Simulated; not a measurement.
# Pb8Zn4, r2SCAN: a self-consistent calculation at fixed positions

Program: an electronic-structure code (development build), plane waves with its own PAW datasets. The cell is disordered. It was generated, and needn't be a real material.

## Input

Lengths are in Å, energies in eV and positions fractional. Keys for the starting density, mixing and convergence are left out.

```yaml
crystal:
  lattice:
    - [6.56309, -1.281336, 0.202093]
    - [0.102495, 7.364213, -0.169141]
    - [0.505208, 0.153578, 5.885681]
  atoms:
    - { symbol: Pb, position: [0.48948, 0.112825, 0.02546] }
    - { symbol: Pb, position: [0.47285, 0.415688, 0.687575] }
    - { symbol: Pb, position: [0.939955, 0.240143, 0.051365] }
    - { symbol: Pb, position: [0.666002, 0.100554, 0.498206] }
    - { symbol: Pb, position: [0.123544, 0.110926, 0.606436] }
    - { symbol: Pb, position: [0.037248, 0.876812, 0.199832] }
    - { symbol: Pb, position: [0.787484, 0.783352, 0.742007] }
    - { symbol: Pb, position: [0.652678, 0.510721, 0.135265] }
    - { symbol: Zn, position: [0.90536, 0.432892, 0.639165] }
    - { symbol: Zn, position: [0.171161, 0.597667, 0.920131] }
    - { symbol: Zn, position: [0.231145, 0.436064, 0.321871] }
    - { symbol: Zn, position: [0.431457, 0.788064, 0.307776] }
kpoints:
  mp_grid: { grid: [3, 3, 3], shift: [0.0, 0.0, 0.0] }
magnetization:
  spin_polarized: false
scf:
  occupations: { method: tetrahedron }
  lower_state_search: "off"
hamiltonian:
  pseudopotentials: { kind: paw }
  xc: r2scan
basis:
  ecutwfc: 500
```

## Result

- Free energy: -108664.8606 eV per cell, -9055.4050 eV per atom (its zero depends on the PAW datasets)
- Valence electrons: 160
- k-points at the start of the run: 14
- Spin: not polarised

Electrons near each atom are the smooth valence density's integral over a sphere (radii in Å: Pb 1.40, Zn 1.40). The spheres may overlap, only waves up to 11 Å⁻¹ are summed, and the values aren't ionic charges.

| Atom | Electrons |
|---|---|
| Pb 1 | 12.13 |
| Pb 2 | 12.19 |
| Pb 3 | 12.20 |
| Pb 4 | 12.16 |
| Pb 5 | 12.15 |
| Pb 6 | 12.08 |
| Pb 7 | 12.09 |
| Pb 8 | 12.15 |
| Zn 9 | 11.26 |
| Zn 10 | 11.14 |
| Zn 11 | 11.24 |
| Zn 12 | 11.13 |

Long-wave Fourier components of the smooth valence density, as its integral over the cell times exp(-iG·r), in electrons:

| h k l | d, Å | Re | Im |
|---|---|---|---|
| 0 1 0 | 7.246 | -8.95 | -11.9 |
| 1 0 0 | 6.542 | 3.11 | 3.25 |
| 0 0 1 | 5.872 | 2.01 | -2.22 |
| 1 -1 0 | 5.359 | 0.65 | 5.28 |
| 1 0 1 | 4.634 | -8.77 | 6.49 |
| 0 1 1 | 4.617 | 2.26 | -1.89 |
| 0 1 -1 | 4.509 | -13.3 | 11.9 |
| 1 1 0 | 4.472 | 3.73 | 4.70 |
| 1 0 -1 | 4.146 | 14.1 | -8.19 |
| 1 -1 1 | 4.112 | -0.23 | -0.95 |
| 1 -1 -1 | 3.821 | -13.9 | -16.8 |
| 1 1 1 | 3.725 | -2.74 | -10.5 |
| 0 2 0 | 3.623 | 9.56 | 1.07 |
| 1 -2 0 | 3.443 | -4.24 | -12.1 |

This state isn't known to be the ground state.
